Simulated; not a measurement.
# Sc2Fe2O6, PBE: a self-consistent calculation at fixed positions

Program: an electronic-structure code (development build), plane waves with its own PAW datasets. The cell is disordered. It was generated, and needn't be a real material.

## Input

Lengths are in Å, energies in eV and positions fractional. Keys for the starting density, mixing and convergence are left out.

```yaml
crystal:
  lattice:
    - [5.461109, -0.642718, -0.222758]
    - [-0.126816, 3.995212, -0.365415]
    - [-1.061114, 0.025083, 5.476209]
  atoms:
    - { symbol: Sc, position: [0.445889, 0.861687, 0.354577] }
    - { symbol: Sc, position: [0.909424, 0.499606, 0.411993] }
    - { symbol: Fe, position: [0.717078, 0.871903, 0.859334] }
    - { symbol: Fe, position: [0.486381, 0.341794, 0.998852] }
    - { symbol: O, position: [0.643279, 0.314996, 0.678873] }
    - { symbol: O, position: [0.006745, 0.997282, 0.216778] }
    - { symbol: O, position: [0.289735, 0.923171, 0.724984] }
    - { symbol: O, position: [0.999312, 0.05565, 0.668274] }
    - { symbol: O, position: [0.15592, 0.568312, 0.833273] }
    - { symbol: O, position: [0.08976, 0.228091, 0.991528] }
kpoints:
  mp_grid: { grid: [4, 5, 4], shift: [0.5, 0.5, 0.0] }
magnetization:
  spin_polarized: false
scf:
  occupations: { method: fermi_dirac }
  lower_state_search: "off"
hamiltonian:
  pseudopotentials: { kind: paw }
  xc: pbe
basis:
  ecutwfc: 420
```

## Result

- Free energy: -16623.6926 eV per cell, -1662.3693 eV per atom (its zero depends on the PAW datasets)
- Energy extrapolated to zero smearing: -16623.5473 eV per cell
- Valence electrons: 90
- k-points at the start of the run: 40
- Spin: not polarised

Electrons near each atom are the smooth valence density's integral over a sphere (radii in Å: Sc 1.40, Fe 1.40, O 0.95). The spheres may overlap, only waves up to 11 Å⁻¹ are summed, and the values aren't ionic charges.

| Atom | Electrons |
|---|---|
| Sc 1 | 9.37 |
| Sc 2 | 9.40 |
| Fe 3 | 15.45 |
| Fe 4 | 15.62 |
| O 5 | 5.52 |
| O 6 | 5.52 |
| O 7 | 5.48 |
| O 8 | 5.49 |
| O 9 | 5.48 |
| O 10 | 5.46 |

Long-wave Fourier components of the smooth valence density, as the integral over the cell of the density times exp(-iG·r), in electrons:

| h k l | d, Å | Re | Im |
|---|---|---|---|
| 0 0 1 | 5.393 | 13.6 | 14.0 |
| 1 0 0 | 5.282 | -4.26 | 6.01 |
| 1 0 -1 | 4.339 | -5.36 | 0.92 |
| 0 1 0 | 3.945 | 7.45 | -2.54 |
| 1 -1 0 | 3.449 | 5.28 | -0.23 |
| 1 0 1 | 3.384 | -13.9 | -2.28 |
| 0 1 -1 | 3.377 | 0.05 | -13.3 |
| 0 1 1 | 3.021 | -1.64 | -4.13 |
| 1 -1 -1 | 2.985 | 23.5 | 0.39 |
| 1 1 0 | 2.935 | -0.42 | 2.52 |
| 1 1 -1 | 2.857 | 9.85 | 18.7 |
| 1 -1 1 | 2.832 | 15.6 | 6.75 |
| 0 0 2 | 2.697 | -0.55 | 15.2 |
| 1 0 -2 | 2.681 | -0.88 | 3.76 |

This state isn't known to be the ground state. Spin polarisation was switched off, and a magnetic state may lie much lower.
